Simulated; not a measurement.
# NaIH3, HSE06 with spin-orbit coupling: a self-consistent calculation at fixed positions

Program: an electronic-structure code (development build), plane waves with its own PAW datasets. The cell is a known structure type with other elements put in, then strained and with its atoms displaced. It was generated, and needn't be a real material.

## Input

Lengths are in Å, energies in eV and positions fractional. Keys for the starting density, mixing and convergence are left out.

```yaml
crystal:
  lattice:
    - [3.782085, 0.074271, 0.01259]
    - [0.074271, 3.843938, 0.038035]
    - [0.01259, 0.038035, 3.947742]
  atoms:
    - { symbol: Na, position: [0.501269, 0.529243, 0.496259] }
    - { symbol: I, position: [0.973606, 0.960868, 0.010463] }
    - { symbol: H, position: [0.999156, 0.999648, 0.500249] }
    - { symbol: H, position: [0.538836, 0.997103, 0.036159] }
    - { symbol: H, position: [0.9937, 0.483789, 0.013085] }
kpoints:
  mp_grid: { grid: [3, 3, 3], shift: [0, 0, 0] }
magnetization:
  noncollinear: true
  spin_orbit: true
scf:
  occupations: { method: fermi_dirac }
hamiltonian:
  pseudopotentials: { kind: paw_fr }
  xc: hse06
basis:
  ecutwfc: 420
```

## Result

The hybrid ran on the mesh above. Its free energy and density were then corrected to a 5×5×5 mesh, by adding the change that a PBE run showed between the two meshes.

- Free energy: -9043.7238 eV per cell, -1808.7448 eV per atom (its zero depends on the PAW datasets)
- Valence electrons: 29
- k-points at the start of the run: 14
- Spin: spinor wavefunctions, with every site's spin moment under 0.01 μB

Electrons near each atom are the smooth valence density's integral over a sphere (radii in Å: Na 1.40, I 1.40, H 0.66). The spheres may overlap, only waves up to 11 Å⁻¹ are summed, and the values aren't ionic charges.

| Atom | Electrons |
|---|---|
| Na 1 | 8.32 |
| I 2 | 15.41 |
| H 3 | 0.66 |
| H 4 | 0.74 |
| H 5 | 0.66 |

Long-wave Fourier components of the smooth valence density, as its integral over the cell times exp(-iG·r), in electrons:

| h k l | d, Å | Re | Im |
|---|---|---|---|
| 0 0 1 | 3.947 | 5.61 | -1.22 |
| 0 1 0 | 3.841 | 5.37 | 4.18 |
| 1 0 0 | 3.780 | 5.34 | 2.20 |
| 0 1 1 | 2.780 | 14.9 | 0.51 |
| 1 1 0 | 2.748 | 14.2 | 2.50 |
| 1 0 1 | 2.738 | 15.0 | 1.26 |
| 0 1 -1 | 2.727 | 14.4 | 1.56 |
| 1 0 -1 | 2.722 | 14.7 | 1.95 |
| 1 -1 0 | 2.643 | 14.5 | 0.56 |
| 1 1 1 | 2.275 | -0.08 | 3.72 |
| 1 1 -1 | 2.236 | -0.52 | 4.50 |
| 1 -1 -1 | 2.206 | 0.16 | -0.99 |
| 1 -1 1 | 2.187 | 0.16 | -1.87 |
| 0 0 2 | 1.974 | 12.9 | -0.86 |

This state isn't known to be the ground state.
